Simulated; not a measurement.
# O, r2SCAN: a self-consistent calculation at fixed positions

Program: an electronic-structure code (development build), plane waves with its own PAW datasets. The system is an isolated atom, molecule or cluster in a periodic box.

## Input

Lengths are in Å, energies in eV and positions fractional. Keys for the starting density, mixing and convergence are left out.

```yaml
crystal:
  lattice:
    - [8.278636, 0.0, 0.0]
    - [0.0, 8.278636, 0.0]
    - [0.0, 0.0, 8.278636]
  atoms:
    - { symbol: O, position: [0.5, 0.5, 0.5], spin: 2.0 }
kpoints:
  mp_grid: { grid: [1, 1, 1], shift: [0.0, 0.0, 0.0] }
magnetization:
  spin_polarized: true
scf:
  occupations: { method: fermi_dirac }
hamiltonian:
  pseudopotentials: { kind: paw }
  xc: r2scan
basis:
  ecutwfc: 500
```

## Result

- Free energy: -563.1422 eV per cell, -563.1422 eV per atom (its zero depends on the PAW datasets)
- Energy extrapolated to zero smearing: -563.1422 eV per cell
- Valence electrons: 6
- k-points at the start of the run: 1 (the crystal's symmetry wasn't imposed)
- Spin: collinear
- Total spin moment of the cell: about 2.0 μB

Electrons near each atom are the smooth valence density's integral over a sphere (radii in Å: O 0.95). The spheres may overlap, only waves up to 11 Å⁻¹ are summed, and the values aren't ionic charges. The spin moments are the program's own, from other spheres that don't overlap.

| Atom | Electrons | Spin moment, μB |
|---|---|---|
| O 1 | 5.04 | 2.00 |

Long-wave Fourier components of the smooth valence density, as its integral over the cell times exp(-iG·r), in electrons:

| h k l | d, Å | Re | Im |
|---|---|---|---|
| 0 0 1 | 8.279 | -5.73 | 0.00 |
| 0 1 0 | 8.279 | -5.69 | 0.00 |
| 1 0 0 | 8.279 | -5.69 | 0.00 |
| 0 1 1 | 5.854 | 5.44 | 0.00 |
| 0 1 -1 | 5.854 | 5.44 | 0.00 |
| 1 0 1 | 5.854 | 5.44 | 0.00 |
| 1 0 -1 | 5.854 | 5.44 | 0.00 |
| 1 1 0 | 5.854 | 5.48 | 0.00 |
| 1 -1 0 | 5.854 | 5.34 | 0.00 |
| 1 1 1 | 4.780 | -5.24 | 0.00 |
| 1 1 -1 | 4.780 | -5.24 | 0.00 |
| 1 -1 1 | 4.780 | -5.11 | 0.00 |
| 1 -1 -1 | 4.780 | -5.11 | 0.00 |
| 0 0 2 | 4.139 | 5.02 | 0.00 |

This state isn't known to be the ground state.
